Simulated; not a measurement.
# BaTiO3, PBE +U: a self-consistent calculation at fixed positions

Program: an electronic-structure code (development build), plane waves with its own PAW datasets. The cell is a slab in vacuum. It was generated, and needn't be a real material.

## Input

Lengths are in Å, energies in eV and positions fractional. Keys for the starting density, mixing and convergence are left out.

```yaml
crystal:
  lattice:
    - [3.994484, 0.0, 0.0]
    - [0.149154, 4.072328, 0.0]
    - [0.0, 0.0, 18.96423187]
  atoms:
    - { symbol: Ba, position: [0.998914, 0.976607, 0.45256485] }
    - { symbol: Ti, position: [0.507125, 0.478398, 0.54657953] }
    - { symbol: O, position: [0.980365, 0.484013, 0.5487362] }
    - { symbol: O, position: [0.518566, 0.484482, 0.4482122] }
    - { symbol: O, position: [0.508422, 0.985703, 0.55178781] }
kpoints:
  mp_grid: { grid: [5, 5, 1], shift: [0.0, 0.0, 0.0] }
magnetization:
  spin_polarized: true
scf:
  occupations: { method: cold, width: 0.1828 }
hamiltonian:
  pseudopotentials: { kind: paw }
  xc: pbe
  hubbard:
    projectors: all-electron-ortho-atomic
    sites: [{ species: Ti, l: d, u_eff: 3.35 }]
efield:
  axis: 3
  dipole_correction: true
basis:
  ecutwfc: 420
```

## Result

- Free energy: -10154.9990 eV per cell, -2030.9998 eV per atom (its zero depends on the PAW datasets)
- Energy extrapolated to zero smearing: -10154.9990 eV per cell
- Valence electrons: 40
- k-points at the start of the run: 13
- Spin: collinear, with every site's spin moment under 0.01 μB

Electrons near each atom are the smooth valence density's integral over a sphere (radii in Å: Ba 1.40, Ti 1.40, O 0.95). The spheres may overlap, only waves up to 11 Å⁻¹ are summed, and the values aren't ionic charges.

| Atom | Electrons |
|---|---|
| Ba 1 | 7.41 |
| Ti 2 | 11.54 |
| O 3 | 5.69 |
| O 4 | 5.65 |
| O 5 | 5.66 |

Eigenvalues of the Hubbard occupation matrices (spin up; spin down):

- Ti 2 3d: 0.18 0.18 0.19 0.27 0.29; 0.18 0.18 0.19 0.27 0.29

Long-wave Fourier components of the smooth valence density, as its integral over the cell times exp(-iG·r), in electrons:

| h k l | d, Å | Re | Im |
|---|---|---|---|
| 0 0 1 | 18.964 | -37.6 | 2.42 |
| 0 0 2 | 9.482 | 30.9 | -4.66 |
| 0 0 3 | 6.321 | -21.4 | 6.53 |
| 0 0 4 | 4.741 | 10.8 | -7.83 |
| 0 1 0 | 4.072 | -8.42 | -0.95 |
| 1 0 0 | 3.992 | -8.47 | 1.98 |
| 0 1 1 | 3.982 | 8.44 | -1.11 |
| 0 1 -1 | 3.982 | 7.67 | 2.94 |
| 1 0 1 | 3.906 | 7.84 | -4.10 |
| 1 0 -1 | 3.906 | 8.22 | 0.37 |
| 0 0 5 | 3.793 | -0.89 | 8.39 |
| 0 1 2 | 3.742 | -7.68 | 2.93 |
| 0 1 -2 | 3.742 | -6.27 | -4.53 |
| 1 0 2 | 3.679 | -6.41 | 5.62 |

This state isn't known to be the ground state.
